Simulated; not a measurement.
# O6Ba2MoMn, a composed functional: a self-consistent calculation at fixed positions

Program: an electronic-structure code (development build), plane waves with its own PAW datasets. The cell is strained, with displaced atoms. It was generated, and needn't be a real material.

## Input

Lengths are in Å, energies in eV and positions fractional. Keys for the starting density, mixing and convergence are left out.

```yaml
crystal:
  lattice:
    - [-0.068709, 4.104829, 4.082732]
    - [4.10944, -0.066187, 4.08021]
    - [4.09663, 4.089497, -0.053377]
  atoms:
    - { symbol: O, position: [0.749472, 0.232737, 0.282121] }
    - { symbol: O, position: [0.222253, 0.801526, 0.226772] }
    - { symbol: O, position: [0.257165, 0.798231, 0.699813] }
    - { symbol: O, position: [0.753693, 0.208576, 0.767854] }
    - { symbol: O, position: [0.291492, 0.247746, 0.711126] }
    - { symbol: O, position: [0.73116, 0.750271, 0.283709] }
    - { symbol: Ba, position: [0.266976, 0.270981, 0.22895] }
    - { symbol: Ba, position: [0.744105, 0.762365, 0.744594] }
    - { symbol: Mo, position: [0.498149, 0.520959, 0.474798] }
    - { symbol: Mn, position: [0.017083, 0.971451, 0.00776] }
kpoints:
  mp_grid: { grid: [4, 4, 4], shift: [0.5, 0.5, 0.5] }
magnetization:
  spin_polarized: false
scf:
  occupations: { method: fermi_dirac }
  lower_state_search: "off"
hamiltonian:
  pseudopotentials: { kind: paw }
  xc:
    exchange: { pbe: { weight: 1.0, kappa: 0.5, mu: 0.1413 } }
    correlation: pbe
basis:
  ecutwfc: 420
```

## Result

- Free energy: -23865.9655 eV per cell, -2386.5966 eV per atom (its zero depends on the PAW datasets)
- Energy extrapolated to zero smearing: -23865.8573 eV per cell
- Valence electrons: 85
- k-points at the start of the run: 32
- Spin: not polarised

Electrons near each atom are the smooth valence density's integral over a sphere (radii in Å: O 0.95, Ba 1.40, Mo 1.40, Mn 1.40). The spheres may overlap, only waves up to 11 Å⁻¹ are summed, and the values aren't ionic charges.

| Atom | Electrons |
|---|---|
| O 1 | 5.59 |
| O 2 | 5.66 |
| O 3 | 5.60 |
| O 4 | 5.55 |
| O 5 | 5.60 |
| O 6 | 5.65 |
| Ba 7 | 7.38 |
| Ba 8 | 7.39 |
| Mo 9 | 12.94 |
| Mn 10 | 15.02 |

Long-wave Fourier components of the smooth valence density, as its integral over the cell times exp(-iG·r), in electrons:

| h k l | d, Å | Re | Im |
|---|---|---|---|
| 1 0 0 | 4.796 | -0.17 | -1.16 |
| 0 1 0 | 4.792 | 7.01 | 3.24 |
| 0 0 1 | 4.773 | -1.04 | -2.28 |
| 1 1 1 | 4.691 | 2.19 | -0.16 |
| 0 1 1 | 4.136 | 20.7 | 2.59 |
| 1 0 1 | 4.129 | 20.9 | -1.87 |
| 1 1 0 | 4.108 | 21.0 | 1.14 |
| 1 -1 0 | 2.952 | 15.5 | -3.57 |
| 1 0 -1 | 2.935 | 16.2 | -0.56 |
| 0 1 -1 | 2.931 | 14.5 | -1.76 |
| 1 2 1 | 2.895 | 14.3 | 2.33 |
| 2 1 1 | 2.894 | 15.0 | -1.93 |
| 1 1 2 | 2.894 | 14.8 | 0.43 |
| 1 -1 -1 | 2.513 | 2.55 | -1.59 |

This state isn't known to be the ground state.
